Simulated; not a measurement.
# CoI2Ca2O2, a composed functional: a self-consistent calculation at fixed positions

Program: an electronic-structure code (development build), plane waves with its own PAW datasets. The cell is a known structure type with other elements put in, at an estimated volume. It was generated, and needn't be a real material.

## Input

Lengths are in Å, energies in eV and positions fractional. Keys for the starting density, mixing and convergence are left out.

```yaml
crystal:
  lattice:
    - [0.0, 4.16528072, 0.0]
    - [4.16528072, 0.0, 0.0]
    - [2.08264036, 2.08264036, -8.09370621]
  atoms:
    - { symbol: Co, position: [0.5, 0.5, 0.0] }
    - { symbol: I, position: [0.31738, 0.31738, 0.36524] }
    - { symbol: I, position: [0.68262, 0.68262, 0.63476] }
    - { symbol: Ca, position: [0.10434, 0.10434, 0.79132] }
    - { symbol: Ca, position: [0.89566, 0.89566, 0.20868] }
    - { symbol: O, position: [0.5, 0.0, 0.0] }
    - { symbol: O, position: [0.0, 0.5, 0.0] }
kpoints:
  mp_grid: { grid: [5, 5, 3], shift: [0.0, 0.0, 0.0] }
magnetization:
  spin_polarized: false
scf:
  occupations: { method: fermi_dirac, width: 0.0117 }
  lower_state_search: "off"
hamiltonian:
  pseudopotentials: { kind: paw }
  xc: { exchange: r2scan, correlation: pbesol }
basis:
  ecutwfc: 500
```

## Result

- Free energy: -25008.0911 eV per cell, -3572.5844 eV per atom (its zero depends on the PAW datasets)
- Energy extrapolated to zero smearing: -25008.0890 eV per cell
- Valence electrons: 83
- k-points at the start of the run: 24
- Spin: not polarised

Electrons near each atom are the smooth valence density's integral over a sphere (radii in Å: Co 1.39, I 1.40, Ca 1.40, O 0.95). The spheres may overlap, only waves up to 11 Å⁻¹ are summed, and the values aren't ionic charges.

| Atom | Electrons |
|---|---|
| Co 1 | 16.45 |
| I 2 | 15.22 |
| I 3 | 15.22 |
| Ca 4 | 8.30 |
| Ca 5 | 8.30 |
| O 6 | 5.64 |
| O 7 | 5.64 |

Long-wave Fourier components of the smooth valence density, as its integral over the cell times exp(-iG·r), in electrons:

| h k l | d, Å | Re | Im |
|---|---|---|---|
| 0 0 1 | 8.094 | 11.8 | 0.00 |
| 0 0 2 | 4.047 | 9.71 | 0.00 |
| 0 1 0 | 4.034 | -13.5 | 0.00 |
| 0 1 1 | 4.034 | -13.5 | 0.00 |
| 1 0 0 | 4.034 | -13.5 | 0.00 |
| 1 0 1 | 4.034 | -13.5 | 0.00 |
| 0 1 2 | 3.297 | 3.31 | 0.00 |
| 0 1 -1 | 3.297 | 3.31 | 0.00 |
| 1 0 2 | 3.297 | 3.31 | 0.00 |
| 1 0 -1 | 3.297 | 3.31 | 0.00 |
| 1 1 1 | 2.945 | 34.3 | 0.00 |
| 1 -1 0 | 2.945 | 34.3 | 0.00 |
| 1 1 0 | 2.768 | -6.40 | 0.00 |
| 1 1 2 | 2.768 | -6.40 | 0.00 |

This state isn't known to be the ground state.
